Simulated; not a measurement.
# N2Ni2F10, r2SCAN: a self-consistent calculation at fixed positions

Program: an electronic-structure code (development build), plane waves with its own PAW datasets. The cell is a known structure type with other elements put in, at an estimated volume. It was generated, and needn't be a real material.

## Input

Lengths are in Å, energies in eV and positions fractional. Keys for the starting density, mixing and convergence are left out.

```yaml
crystal:
  lattice:
    - [4.342959, 3.08509, 0.0]
    - [4.342959, -3.08509, 0.0]
    - [3.112013, 0.0, -6.536213]
  atoms:
    - { symbol: "N", position: [0.0, 0.0, 0.0] }
    - { symbol: "N", position: [0.0, 0.0, 0.5] }
    - { symbol: Ni, position: [0.4993, 0.5007, 0.75] }
    - { symbol: Ni, position: [0.5007, 0.4993, 0.25] }
    - { symbol: F, position: [0.9203, 0.0797, 0.75] }
    - { symbol: F, position: [0.0797, 0.9203, 0.25] }
    - { symbol: F, position: [0.718, 0.313, 0.0334] }
    - { symbol: F, position: [0.687, 0.282, 0.4666] }
    - { symbol: F, position: [0.282, 0.687, 0.9666] }
    - { symbol: F, position: [0.313, 0.718, 0.5334] }
    - { symbol: F, position: [0.2727, 0.2067, 0.8765] }
    - { symbol: F, position: [0.7933, 0.7273, 0.6235] }
    - { symbol: F, position: [0.7273, 0.7933, 0.1235] }
    - { symbol: F, position: [0.2067, 0.2727, 0.3765] }
kpoints:
  mp_grid: { grid: [4, 4, 3], shift: [0.5, 0.5, 0.0] }
magnetization:
  spin_polarized: false
scf:
  occupations: { method: fermi_dirac }
  lower_state_search: "off"
hamiltonian:
  pseudopotentials: { kind: paw }
  xc: r2scan
basis:
  ecutwfc: 500
```

## Result

- Free energy: -20532.5473 eV per cell, -1466.6105 eV per atom (its zero depends on the PAW datasets)
- Energy extrapolated to zero smearing: -20532.3992 eV per cell
- Valence electrons: 116
- k-points at the start of the run: 16
- Spin: not polarised

Electrons near each atom are the smooth valence density's integral over a sphere (radii in Å: N 1.02, Ni 1.38, F 0.96). The spheres may overlap, only waves up to 11 Å⁻¹ are summed, and the values aren't ionic charges.

| Atom | Electrons |
|---|---|
| N 1 | 3.99 |
| N 2 | 3.99 |
| Ni 3 | 17.15 |
| Ni 4 | 17.15 |
| F 5 | 6.54 |
| F 6 | 6.54 |
| F 7 | 6.61 |
| F 8 | 6.61 |
| F 9 | 6.61 |
| F 10 | 6.61 |
| F 11 | 6.58 |
| F 12 | 6.58 |
| F 13 | 6.58 |
| F 14 | 6.58 |

Long-wave Fourier components of the smooth valence density, as its integral over the cell times exp(-iG·r), in electrons:

| h k l | d, Å | Re | Im |
|---|---|---|---|
| 0 1 0 | 4.849 | -18.1 | 0.00 |
| 1 0 0 | 4.849 | -18.1 | 0.00 |
| 0 1 1 | 4.510 | 2.04 | 0.00 |
| 1 0 1 | 4.510 | -2.04 | 0.00 |
| 1 1 0 | 3.921 | 47.7 | 0.00 |
| 0 1 -1 | 3.477 | 0.77 | 0.00 |
| 1 0 -1 | 3.477 | -0.77 | 0.00 |
| 1 1 2 | 3.304 | -11.9 | 0.00 |
| 0 0 2 | 3.268 | -11.8 | 0.00 |
| 0 1 2 | 3.122 | 39.4 | 0.00 |
| 1 0 2 | 3.122 | 39.4 | 0.00 |
| 1 -1 0 | 3.085 | 40.7 | 0.00 |
| 1 -1 1 | 2.790 | -5.61 | 0.00 |
| 1 -1 -1 | 2.790 | 5.61 | 0.00 |

This state isn't known to be the ground state.
